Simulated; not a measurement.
# I4Bi2Ag2S2, PBE with spin-orbit coupling: a self-consistent calculation at fixed positions

Program: an electronic-structure code (development build), plane waves with its own PAW datasets. The cell is a known structure type with other elements put in, then strained and with its atoms displaced. It was generated, and needn't be a real material.

## Input

Lengths are in Å, energies in eV and positions fractional. Keys for the starting density, mixing and convergence are left out.

```yaml
crystal:
  lattice:
    - [4.435932, -0.071703, 0.007333]
    - [2.341762, -7.773084, -0.125349]
    - [-0.016295, -0.16605, -9.844907]
  atoms:
    - { symbol: I, position: [0.283514, 0.370307, 0.434658] }
    - { symbol: I, position: [0.728357, 0.649723, 0.904245] }
    - { symbol: I, position: [0.66296, 0.686425, 0.544766] }
    - { symbol: I, position: [0.417623, 0.272859, 0.10383] }
    - { symbol: Bi, position: [0.274389, 0.412034, 0.742226] }
    - { symbol: Bi, position: [0.781675, 0.546325, 0.261379] }
    - { symbol: Ag, position: [0.98957, 0.021304, 0.487254] }
    - { symbol: Ag, position: [0.04314, 0.9798, 0.005038] }
    - { symbol: S, position: [0.902688, 0.173774, 0.715373] }
    - { symbol: S, position: [0.038728, 0.860116, 0.250549] }
kpoints:
  mp_grid: { grid: [4, 3, 2], shift: [0.5, 0.0, 0.0] }
magnetization:
  noncollinear: true
  spin_orbit: true
scf:
  occupations: { method: fermi_dirac }
hamiltonian:
  pseudopotentials: { kind: paw_fr }
  xc: pbe
basis:
  ecutwfc: 420
```

## Result

- Free energy: -71930.3213 eV per cell, -7193.0321 eV per atom (its zero depends on the PAW datasets)
- Energy extrapolated to zero smearing: -71930.2969 eV per cell
- Valence electrons: 148
- k-points at the start of the run: 12
- Spin: spinor wavefunctions, with every site's spin moment under 0.01 μB

Electrons near each atom are the smooth valence density's integral over a sphere (radii in Å: I 1.40, Bi 1.40, Ag 1.40, S 1.32). The spheres may overlap, only waves up to 11 Å⁻¹ are summed, and the values aren't ionic charges.

| Atom | Electrons |
|---|---|
| I 1 | 15.13 |
| I 2 | 15.06 |
| I 3 | 15.08 |
| I 4 | 15.04 |
| Bi 5 | 12.59 |
| Bi 6 | 12.64 |
| Ag 7 | 17.84 |
| Ag 8 | 17.79 |
| S 9 | 5.11 |
| S 10 | 5.07 |

Long-wave Fourier components of the smooth valence density, as its integral over the cell times exp(-iG·r), in electrons:

| h k l | d, Å | Re | Im |
|---|---|---|---|
| 0 0 1 | 9.841 | -6.94 | -4.79 |
| 0 1 0 | 7.731 | -11.0 | -3.62 |
| 0 1 1 | 6.181 | 1.27 | -2.41 |
| 0 1 -1 | 5.982 | 12.3 | 3.13 |
| 0 0 2 | 4.920 | 30.4 | 2.41 |
| 1 1 0 | 4.299 | -0.52 | 0.88 |
| 1 0 0 | 4.226 | 15.3 | 2.99 |
| 0 1 2 | 4.216 | 20.1 | -2.37 |
| 0 1 -2 | 4.089 | 41.1 | 15.1 |
| 1 1 1 | 3.947 | 6.69 | -0.23 |
| 1 1 -1 | 3.932 | -2.43 | 3.94 |
| 1 0 -1 | 3.902 | -0.65 | 1.41 |
| 0 2 0 | 3.865 | 13.5 | -0.94 |
| 1 0 1 | 3.865 | -4.47 | -0.32 |

This state isn't known to be the ground state.
